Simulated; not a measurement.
# BaF8Sn2, LDA: a self-consistent calculation at fixed positions

Program: an electronic-structure code (development build), plane waves with its own PAW datasets. The cell is disordered. It was generated, and needn't be a real material.

## Input

Lengths are in Å, energies in eV and positions fractional. Keys for the starting density, mixing and convergence are left out.

```yaml
crystal:
  lattice:
    - [5.43035, -0.869871, 1.097647]
    - [-0.137703, 5.391277, -0.709918]
    - [-3.403163, 0.755129, 5.635198]
  atoms:
    - { symbol: Ba, position: [0.483575, 0.566006, 0.984324] }
    - { symbol: F, position: [0.94733, 0.647533, 0.850112] }
    - { symbol: F, position: [0.735603, 0.855582, 0.68396] }
    - { symbol: F, position: [0.674339, 0.421081, 0.635679] }
    - { symbol: F, position: [0.090503, 0.986066, 0.681133] }
    - { symbol: F, position: [0.160594, 0.997073, 0.011897] }
    - { symbol: F, position: [0.466381, 0.105166, 0.702288] }
    - { symbol: F, position: [0.737835, 0.12057, 0.01527] }
    - { symbol: F, position: [0.972779, 0.298228, 0.636901] }
    - { symbol: Sn, position: [0.551202, 0.074357, 0.355989] }
    - { symbol: Sn, position: [0.195104, 0.527508, 0.398101] }
kpoints:
  mp_grid: { grid: [4, 4, 3], shift: [0.0, 0.0, 0.0] }
magnetization:
  spin_polarized: false
scf:
  occupations: { method: fermi_dirac, width: 0.024 }
  lower_state_search: "off"
hamiltonian:
  pseudopotentials: { kind: paw }
  xc: lda
basis:
  ecutwfc: 420
```

## Result

- Free energy: -23875.7883 eV per cell, -2170.5262 eV per atom (its zero depends on the PAW datasets)
- Energy extrapolated to zero smearing: -23875.7774 eV per cell
- Valence electrons: 94
- k-points at the start of the run: 26
- Spin: not polarised

Electrons near each atom are the smooth valence density's integral over a sphere (radii in Å: Ba 1.40, F 0.96, Sn 1.40). The spheres may overlap, only waves up to 11 Å⁻¹ are summed, and the values aren't ionic charges.

| Atom | Electrons |
|---|---|
| Ba 1 | 7.24 |
| F 2 | 6.52 |
| F 3 | 6.51 |
| F 4 | 6.53 |
| F 5 | 6.44 |
| F 6 | 6.53 |
| F 7 | 6.50 |
| F 8 | 6.54 |
| F 9 | 6.55 |
| Sn 10 | 11.91 |
| Sn 11 | 11.83 |

Long-wave Fourier components of the smooth valence density, as its integral over the cell times exp(-iG·r), in electrons:

| h k l | d, Å | Re | Im |
|---|---|---|---|
| 0 0 1 | 6.199 | -8.22 | 17.2 |
| 0 1 0 | 5.316 | 8.51 | -7.33 |
| 1 0 0 | 5.137 | -2.11 | 4.00 |
| 1 0 -1 | 4.894 | 12.9 | -8.55 |
| 0 1 -1 | 4.163 | 7.12 | 4.33 |
| 1 -1 0 | 4.161 | -11.2 | -2.05 |
| 0 1 1 | 3.919 | 3.70 | 9.22 |
| 1 -1 -1 | 3.912 | -2.04 | -18.2 |
| 1 0 1 | 3.408 | -7.51 | 11.4 |
| 1 1 0 | 3.356 | -2.69 | 10.5 |
| 1 1 -1 | 3.353 | 0.02 | -5.33 |
| 1 0 -2 | 3.200 | -9.39 | -0.33 |
| 1 -1 1 | 3.127 | 20.0 | 4.56 |
| 0 0 2 | 3.100 | 0.13 | -2.32 |

This state isn't known to be the ground state.
